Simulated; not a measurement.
# O6WSr2Co, PBE: a self-consistent calculation at fixed positions

Program: an electronic-structure code (development build), plane waves with its own PAW datasets. The cell is a known structure type with other elements put in, at an estimated volume. It was generated, and needn't be a real material.

## Input

Lengths are in Å, energies in eV and positions fractional. Keys for the starting density, mixing and convergence are left out.

```yaml
crystal:
  lattice:
    - [0.0, 3.959052, 3.959052]
    - [3.959052, 0.0, 3.959052]
    - [3.959052, 3.959052, 0.0]
  atoms:
    - { symbol: O, position: [0.75, 0.25, 0.25] }
    - { symbol: O, position: [0.25, 0.75, 0.25] }
    - { symbol: O, position: [0.25, 0.75, 0.75] }
    - { symbol: O, position: [0.75, 0.25, 0.75] }
    - { symbol: O, position: [0.25, 0.25, 0.75] }
    - { symbol: O, position: [0.75, 0.75, 0.25] }
    - { symbol: W, position: [0.0, 0.0, 0.0] }
    - { symbol: Sr, position: [0.25, 0.25, 0.25] }
    - { symbol: Sr, position: [0.75, 0.75, 0.75] }
    - { symbol: Co, position: [0.5, 0.5, 0.5] }
kpoints:
  mp_grid: { grid: [4, 4, 4], shift: [0.0, 0.0, 0.0] }
magnetization:
  spin_polarized: false
scf:
  occupations: { method: fermi_dirac, width: 0.0787 }
  lower_state_search: "off"
hamiltonian:
  pseudopotentials: { kind: paw }
  xc: pbe
basis:
  ecutwfc: 420
```

## Result

- Free energy: -26011.6421 eV per cell, -2601.1642 eV per atom (its zero depends on the PAW datasets)
- Energy extrapolated to zero smearing: -26011.6007 eV per cell
- Valence electrons: 87
- k-points at the start of the run: 8
- Spin: not polarised

Electrons near each atom are the smooth valence density's integral over a sphere (radii in Å: O 0.95, W 1.40, Sr 1.40, Co 1.39). The spheres may overlap, only waves up to 11 Å⁻¹ are summed, and the values aren't ionic charges.

| Atom | Electrons |
|---|---|
| O 1 | 5.71 |
| O 2 | 5.71 |
| O 3 | 5.71 |
| O 4 | 5.71 |
| O 5 | 5.71 |
| O 6 | 5.71 |
| W 7 | 13.08 |
| Sr 8 | 8.03 |
| Sr 9 | 8.03 |
| Co 10 | 17.25 |

Long-wave Fourier components of the smooth valence density, as its integral over the cell times exp(-iG·r), in electrons:

| h k l | d, Å | Re | Im |
|---|---|---|---|
| 0 0 1 | 4.572 | -4.55 | 0.00 |
| 0 1 0 | 4.572 | -4.55 | 0.00 |
| 1 0 0 | 4.572 | -4.55 | 0.00 |
| 1 1 1 | 4.572 | -4.55 | 0.00 |
| 0 1 1 | 3.959 | 21.2 | 0.00 |
| 1 0 1 | 3.959 | 21.2 | 0.00 |
| 1 1 0 | 3.959 | 21.2 | 0.00 |
| 0 1 -1 | 2.800 | 18.5 | 0.00 |
| 1 0 -1 | 2.800 | 18.5 | 0.00 |
| 1 1 2 | 2.800 | 18.5 | 0.00 |
| 1 -1 0 | 2.800 | 18.5 | 0.00 |
| 1 2 1 | 2.800 | 18.5 | 0.00 |
| 2 1 1 | 2.800 | 18.5 | 0.00 |
| 0 1 2 | 2.387 | -5.67 | 0.00 |

This state isn't known to be the ground state.
